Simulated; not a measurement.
# Rb3As2O8Li2, a composed functional: a self-consistent calculation at fixed positions

Program: an electronic-structure code (development build), plane waves with its own PAW datasets. The cell is a crystal's, with a point defect. It was generated, and needn't be a real material.

## Input

Lengths are in Å, energies in eV and positions fractional. Keys for the starting density, mixing and convergence are left out.

```yaml
crystal:
  lattice:
    - [5.655101, 0.003623, 0.127982]
    - [2.823906, -5.864095, 0.021022]
    - [-0.174219, -0.058149, -7.706814]
  atoms:
    - { symbol: Rb, position: [0.395202, 0.216981, 0.006014] }
    - { symbol: Rb, position: [0.585281, 0.825584, 0.484535] }
    - { symbol: As, position: [0.294417, 0.383968, 0.562104] }
    - { symbol: As, position: [0.702195, 0.619975, 0.093829] }
    - { symbol: O, position: [0.170472, 0.647888, 0.512033] }
    - { symbol: O, position: [0.842056, 0.317707, 0.041972] }
    - { symbol: Rb, position: [0.077656, 0.880431, 0.851711] }
    - { symbol: O, position: [0.373075, 0.282966, 0.365186] }
    - { symbol: O, position: [0.640356, 0.745213, 0.864779] }
    - { symbol: Li, position: [0.796815, 0.415795, 0.769215] }
    - { symbol: Li, position: [0.207672, 0.585306, 0.259936] }
    - { symbol: O, position: [0.152432, 0.29257, 0.673064] }
    - { symbol: O, position: [0.867019, 0.738362, 0.137198] }
    - { symbol: O, position: [0.575341, 0.316787, 0.653649] }
    - { symbol: O, position: [0.401893, 0.72496, 0.158389] }
kpoints:
  mp_grid: { grid: [4, 3, 3], shift: [0.0, 0.5, 0.0] }
magnetization:
  spin_polarized: false
scf:
  occupations: { method: fermi_dirac, width: 0.0137 }
  lower_state_search: "off"
hamiltonian:
  pseudopotentials: { kind: paw }
  xc: { exchange: r2scan, correlation: pbe }
basis:
  ecutwfc: 500
```

## Result

- Free energy: -24521.3262 eV per cell, -1634.7551 eV per atom (its zero depends on the PAW datasets)
- Energy extrapolated to zero smearing: -24521.3183 eV per cell
- Valence electrons: 111
- k-points at the start of the run: 19
- Spin: not polarised

Electrons near each atom are the smooth valence density's integral over a sphere (radii in Å: Rb 1.40, As 1.40, O 0.95, Li 1.40). The spheres may overlap, only waves up to 11 Å⁻¹ are summed, and the values aren't ionic charges.

| Atom | Electrons |
|---|---|
| Rb 1 | 7.50 |
| Rb 2 | 7.49 |
| As 3 | 18.88 |
| As 4 | 17.22 |
| O 5 | 5.94 |
| O 6 | 5.65 |
| Rb 7 | 7.49 |
| O 8 | 5.84 |
| O 9 | 5.63 |
| Li 10 | 3.50 |
| Li 11 | 3.80 |
| O 12 | 6.12 |
| O 13 | 6.13 |
| O 14 | 5.93 |
| O 15 | 5.87 |

Long-wave Fourier components of the smooth valence density, as its integral over the cell times exp(-iG·r), in electrons:

| h k l | d, Å | Re | Im |
|---|---|---|---|
| 0 0 1 | 7.700 | 4.21 | 2.30 |
| 0 1 0 | 5.865 | -25.7 | 4.43 |
| 1 0 0 | 5.092 | -15.2 | -4.88 |
| 1 1 0 | 5.089 | -17.2 | 4.86 |
| 0 1 1 | 4.700 | 19.6 | 18.4 |
| 0 1 -1 | 4.633 | -9.48 | 11.0 |
| 1 0 -1 | 4.343 | -1.06 | 22.7 |
| 1 1 -1 | 4.314 | 7.79 | -30.3 |
| 1 1 1 | 4.180 | -0.95 | -22.9 |
| 1 0 1 | 4.158 | 11.5 | 32.4 |
| 0 0 2 | 3.850 | 17.8 | -23.6 |
| 0 1 2 | 3.241 | -8.56 | 17.5 |
| 1 -1 0 | 3.217 | 20.7 | -1.95 |
| 1 2 0 | 3.214 | 20.3 | -0.26 |

This state isn't known to be the ground state.
